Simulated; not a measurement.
# NiO2Ag2, a composed functional: a self-consistent calculation at fixed positions

Program: an electronic-structure code (development build), plane waves with its own PAW datasets. The cell is strained, with displaced atoms. It was generated, and needn't be a real material.

## Input

Lengths are in Å, energies in eV and positions fractional. Keys for the starting density, mixing and convergence are left out.

```yaml
crystal:
  lattice:
    - [0.01566, 2.891224, -0.004293]
    - [2.490282, -1.432051, -0.056653]
    - [-0.637816, 1.45292, -8.147321]
  atoms:
    - { symbol: Ni, position: [0.062321, 0.085638, 0.001447], spin: 2.0 }
    - { symbol: O, position: [0.365486, 0.673328, 0.8813], spin: 0.0 }
    - { symbol: O, position: [0.606165, 0.338256, 0.126094], spin: 0.0 }
    - { symbol: Ag, position: [0.775877, 0.213187, 0.628778], spin: 0.0 }
    - { symbol: Ag, position: [0.238444, 0.775127, 0.35052], spin: 0.0 }
kpoints:
  mp_grid: { grid: [7, 7, 3], shift: [0, 0, 0] }
magnetization:
  spin_polarized: true
scf:
  occupations: { method: fermi_dirac }
hamiltonian:
  pseudopotentials: { kind: paw }
  xc:
    exchange: pbe
    correlation: pbe
    exx: { coeff: 0.158, omega: 0.204 }
basis:
  ecutwfc: 420
```

## Result

- Free energy: -22154.9314 eV per cell, -4430.9863 eV per atom (its zero depends on the PAW datasets)
- Energy extrapolated to zero smearing: -22154.9162 eV per cell
- Valence electrons: 68
- k-points at the start of the run: 74
- Spin: collinear
- Total spin moment of the cell: about 1.0 μB

Electrons near each atom are the smooth valence density's integral over a sphere (radii in Å: Ni 1.38, O 0.95, Ag 1.40). The spheres may overlap, only waves up to 11 Å⁻¹ are summed, and the values aren't ionic charges. The spin moments are the program's own, from other spheres that don't overlap.

| Atom | Electrons | Spin moment, μB |
|---|---|---|
| Ni 1 | 18.71 | 0.83 |
| O 2 | 5.69 | 0.02 |
| O 3 | 5.70 | 0.01 |
| Ag 4 | 18.04 | 0.00 |
| Ag 5 | 18.09 | 0.00 |

Long-wave Fourier components of the smooth valence density, as the integral over the cell of the density times exp(-iG·r), in electrons:

| h k l | d, Å | Re | Im |
|---|---|---|---|
| 0 0 1 | 8.158 | 2.60 | -1.83 |
| 0 0 2 | 4.079 | 10.3 | -0.95 |
| 0 0 3 | 2.719 | 27.0 | 3.96 |
| 0 1 0 | 2.495 | 10.8 | -5.92 |
| 1 0 0 | 2.494 | 8.21 | -5.26 |
| 1 0 1 | 2.475 | -7.16 | -5.09 |
| 1 -1 1 | 2.472 | 13.6 | 0.86 |
| 1 -1 0 | 2.450 | -10.0 | 3.20 |
| 0 1 -1 | 2.424 | -6.26 | -5.51 |
| 0 1 1 | 2.349 | 15.8 | -4.40 |
| 1 0 -1 | 2.304 | 17.3 | -6.65 |
| 1 -1 2 | 2.290 | 13.8 | 1.38 |
| 1 0 2 | 2.260 | 33.8 | -2.75 |
| 1 -1 -1 | 2.239 | 31.0 | -0.12 |

This state isn't known to be the ground state.
